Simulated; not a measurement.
# Tm3Ag3Ge3, PBE: a self-consistent calculation at fixed positions

Program: an electronic-structure code (development build), plane waves with its own PAW datasets. The cell is a known structure type with other elements put in, at an estimated volume. It was generated, and needn't be a real material.

## Input

Lengths are in Å, energies in eV and positions fractional. Keys for the starting density, mixing and convergence are left out.

```yaml
crystal:
  lattice:
    - [6.98727173, 0.0, 0.0]
    - [-3.49363536, 6.05115598, 0.0]
    - [0.0, 0.0, 4.12884243]
  atoms:
    - { symbol: Tm, position: [0.41674, 0.0, 0.0], spin: 2.0 }
    - { symbol: Tm, position: [0.58326, 0.58326, 0.0], spin: 2.0 }
    - { symbol: Tm, position: [0.0, 0.41674, 0.0], spin: 2.0 }
    - { symbol: Ag, position: [0.75131, 0.0, 0.5], spin: 0.0 }
    - { symbol: Ag, position: [0.24869, 0.24869, 0.5], spin: 0.0 }
    - { symbol: Ag, position: [0.0, 0.75131, 0.5], spin: 0.0 }
    - { symbol: Ge, position: [0.6667, 0.3333, 0.5], spin: 0.0 }
    - { symbol: Ge, position: [0.3333, 0.6667, 0.5], spin: 0.0 }
    - { symbol: Ge, position: [0.0, 0.0, 0.0], spin: 0.0 }
kpoints:
  mp_grid: { grid: [3, 3, 4], shift: [0.0, 0.0, 0.0] }
magnetization:
  spin_polarized: true
scf:
  occupations: { method: methfessel_paxton, width: 0.2224 }
hamiltonian:
  pseudopotentials: { kind: paw }
  xc: pbe
basis:
  ecutwfc: 420
```

## Result

- Free energy: -74395.8592 eV per cell, -8266.2066 eV per atom (its zero depends on the PAW datasets)
- Energy extrapolated to zero smearing: -74395.8125 eV per cell
- Valence electrons: 168
- k-points at the start of the run: 19 (the crystal's symmetry wasn't imposed)
- Spin: collinear
- Total spin moment of the cell: about 4.7 μB

Electrons near each atom are the smooth valence density's integral over a sphere (radii in Å: Tm 1.40, Ag 1.40, Ge 1.40). The spheres may overlap, only waves up to 11 Å⁻¹ are summed, and the values aren't ionic charges. The spin moments are the program's own, from other spheres that don't overlap.

| Atom | Electrons | Spin moment, μB |
|---|---|---|
| Tm 1 | 20.90 | 1.47 |
| Tm 2 | 20.90 | 1.47 |
| Tm 3 | 20.90 | 1.47 |
| Ag 4 | 18.27 | 0.01 |
| Ag 5 | 18.27 | 0.01 |
| Ag 6 | 18.27 | 0.01 |
| Ge 7 | 13.12 | 0.03 |
| Ge 8 | 13.12 | 0.03 |
| Ge 9 | 13.06 | 0.03 |

Long-wave Fourier components of the smooth valence density, as its integral over the cell times exp(-iG·r), in electrons:

| h k l | d, Å | Re | Im |
|---|---|---|---|
| 0 1 0 | 6.051 | 2.24 | 0.00 |
| 1 0 0 | 6.051 | 2.24 | 0.00 |
| 1 -1 0 | 6.051 | 2.23 | 0.00 |
| 0 0 1 | 4.129 | -1.73 | 0.00 |
| 1 1 0 | 3.494 | -3.02 | -4.16 |
| 1 -2 0 | 3.494 | -3.02 | -4.16 |
| 2 -1 0 | 3.494 | -3.02 | 4.16 |
| 0 1 1 | 3.411 | -5.48 | 0.00 |
| 0 1 -1 | 3.411 | -5.48 | 0.00 |
| 1 0 1 | 3.411 | -5.48 | 0.00 |
| 1 0 -1 | 3.411 | -5.48 | 0.00 |
| 1 -1 1 | 3.411 | -5.47 | 0.00 |
| 1 -1 -1 | 3.411 | -5.47 | 0.00 |
| 0 2 0 | 3.026 | 18.8 | 0.00 |

This state isn't known to be the ground state. An open f shell has many self-consistent states, and a run often ends in a higher one.
